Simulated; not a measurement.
# CrF3Rb, PBE +U: a self-consistent calculation at fixed positions

Program: an electronic-structure code (development build), plane waves with its own PAW datasets. The cell is a known structure type with other elements put in, at an estimated volume. It was generated, and needn't be a real material.

## Input

Lengths are in Å, energies in eV and positions fractional. Keys for the starting density, mixing and convergence are left out.

```yaml
crystal:
  lattice:
    - [4.24269474, 0.0, 0.0]
    - [0.0, 4.24269474, 0.0]
    - [0.0, 0.0, 4.24269474]
  atoms:
    - { symbol: Cr, position: [0.0, 0.0, 0.0], spin: 4.0 }
    - { symbol: F, position: [0.5, 0.0, 0.0] }
    - { symbol: F, position: [0.0, 0.5, 0.0] }
    - { symbol: F, position: [0.0, 0.0, 0.5] }
    - { symbol: Rb, position: [0.5, 0.5, 0.5] }
kpoints:
  mp_grid: { grid: [4, 4, 4], shift: [0.5, 0.5, 0.5] }
magnetization:
  spin_polarized: true
scf:
  occupations: { method: fermi_dirac }
hamiltonian:
  pseudopotentials: { kind: paw }
  xc: pbe
  hubbard:
    projectors: all-electron-ortho-atomic
    sites: [{ species: Cr, l: d, u_eff: 2.62 }]
basis:
  ecutwfc: 420
```

## Result

- Free energy: -9073.1931 eV per cell, -1814.6386 eV per atom (its zero depends on the PAW datasets)
- Energy extrapolated to zero smearing: -9073.1792 eV per cell
- Valence electrons: 44
- k-points at the start of the run: 4
- Spin: collinear
- Total spin moment of the cell: about 4.0 μB

Electrons near each atom are the smooth valence density's integral over a sphere (radii in Å: Cr 1.40, F 0.96, Rb 1.40). The spheres may overlap, only waves up to 11 Å⁻¹ are summed, and the values aren't ionic charges. The spin moments are the program's own, from other spheres that don't overlap.

| Atom | Electrons | Spin moment, μB |
|---|---|---|
| Cr 1 | 13.14 | 3.30 |
| F 2 | 6.71 | 0.00 |
| F 3 | 6.71 | 0.00 |
| F 4 | 6.71 | 0.00 |
| Rb 5 | 7.47 | 0.00 |

Eigenvalues of the Hubbard occupation matrices (spin up; spin down):

- Cr 1 3d: 0.60 0.60 0.99 0.99 0.99; 0.04 0.04 0.04 0.09 0.09

Long-wave Fourier components of the smooth valence density, as the integral over the cell of the density times exp(-iG·r), in electrons:

| h k l | d, Å | Re | Im |
|---|---|---|---|
| 0 0 1 | 4.243 | 11.5 | 0.00 |
| 0 1 0 | 4.243 | 11.5 | 0.00 |
| 1 0 0 | 4.243 | 11.5 | 0.00 |
| 0 1 1 | 3.000 | 8.01 | 0.00 |
| 0 1 -1 | 3.000 | 8.01 | 0.00 |
| 1 0 1 | 3.000 | 8.01 | 0.00 |
| 1 0 -1 | 3.000 | 8.01 | 0.00 |
| 1 1 0 | 3.000 | 8.01 | 0.00 |
| 1 -1 0 | 3.000 | 8.01 | 0.00 |
| 1 1 1 | 2.450 | -9.37 | 0.00 |
| 1 1 -1 | 2.450 | -9.37 | 0.00 |
| 1 -1 1 | 2.450 | -9.37 | 0.00 |
| 1 -1 -1 | 2.450 | -9.37 | 0.00 |
| 0 0 2 | 2.121 | 22.1 | 0.00 |

This state isn't known to be the ground state.
